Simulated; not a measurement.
# Zn4CaBaO8, revPBE: a self-consistent calculation at fixed positions

Program: an electronic-structure code (development build), plane waves with its own PAW datasets. The cell is a known structure type with other elements put in, then strained and with its atoms displaced. It was generated, and needn't be a real material.

## Input

Lengths are in Å, energies in eV and positions fractional. Keys for the starting density, mixing and convergence are left out.

```yaml
crystal:
  lattice:
    - [0.00288, -0.029444, 4.977761]
    - [3.986678, -4.446062, 2.51745]
    - [3.989062, 4.450781, -2.512844]
  atoms:
    - { symbol: Zn, position: [0.626199, 0.13069, 0.465195] }
    - { symbol: Zn, position: [0.304971, 0.870121, 0.540194] }
    - { symbol: Zn, position: [0.631115, 0.540791, 0.871647] }
    - { symbol: Zn, position: [0.291404, 0.454903, 0.124133] }
    - { symbol: Ca, position: [0.928682, 0.498747, 0.498259] }
    - { symbol: Ba, position: [0.999392, 0.997799, 0.000191] }
    - { symbol: O, position: [0.271919, 0.122157, 0.462602] }
    - { symbol: O, position: [0.938407, 0.872791, 0.533804] }
    - { symbol: O, position: [0.279563, 0.537727, 0.868862] }
    - { symbol: O, position: [0.936686, 0.461303, 0.124491] }
    - { symbol: O, position: [0.409297, 0.667192, 0.327739] }
    - { symbol: O, position: [0.761248, 0.326447, 0.666058] }
    - { symbol: O, position: [0.579988, 0.188354, 0.192067] }
    - { symbol: O, position: [0.583639, 0.811276, 0.819012] }
kpoints:
  mp_grid: { grid: [4, 3, 3], shift: [0.0, 0.0, 0.5] }
magnetization:
  spin_polarized: false
scf:
  occupations: { method: gaussian, width: 0.0368 }
  lower_state_search: "off"
hamiltonian:
  pseudopotentials: { kind: paw }
  xc: revpbe
basis:
  ecutwfc: 420
```

## Result

- Free energy: -25613.2883 eV per cell, -1829.5206 eV per atom (its zero depends on the PAW datasets)
- Energy extrapolated to zero smearing: -25613.2847 eV per cell
- Valence electrons: 116
- k-points at the start of the run: 19
- Spin: not polarised

Electrons near each atom are the smooth valence density's integral over a sphere (radii in Å: Zn 1.40, Ca 1.40, Ba 1.40, O 0.95). The spheres may overlap, only waves up to 11 Å⁻¹ are summed, and the values aren't ionic charges.

| Atom | Electrons |
|---|---|
| Zn 1 | 13.45 |
| Zn 2 | 13.36 |
| Zn 3 | 13.46 |
| Zn 4 | 13.31 |
| Ca 5 | 8.63 |
| Ba 6 | 7.39 |
| O 7 | 5.76 |
| O 8 | 5.73 |
| O 9 | 5.74 |
| O 10 | 5.77 |
| O 11 | 5.78 |
| O 12 | 5.79 |
| O 13 | 5.71 |
| O 14 | 5.71 |

Long-wave Fourier components of the smooth valence density, as its integral over the cell times exp(-iG·r), in electrons:

| h k l | d, Å | Re | Im |
|---|---|---|---|
| 0 0 1 | 5.933 | -11.0 | 0.23 |
| 0 1 0 | 5.926 | -11.1 | -0.28 |
| 0 1 -1 | 4.434 | -12.3 | 0.37 |
| 1 1 -1 | 4.362 | -12.7 | -0.25 |
| 1 0 0 | 4.319 | -12.3 | -0.09 |
| 1 1 0 | 4.225 | 9.65 | -0.82 |
| 1 0 -1 | 4.220 | 11.0 | -0.07 |
| 0 1 1 | 3.988 | -34.6 | 0.27 |
| 1 1 -2 | 3.073 | -11.8 | -1.68 |
| 1 2 -1 | 3.073 | -10.5 | -0.17 |
| 1 0 1 | 3.044 | -11.0 | -1.48 |
| 1 -1 0 | 3.041 | -11.5 | -0.68 |
| 0 0 2 | 2.967 | 20.2 | 0.02 |
| 0 2 0 | 2.963 | 18.7 | 0.42 |

This state isn't known to be the ground state.
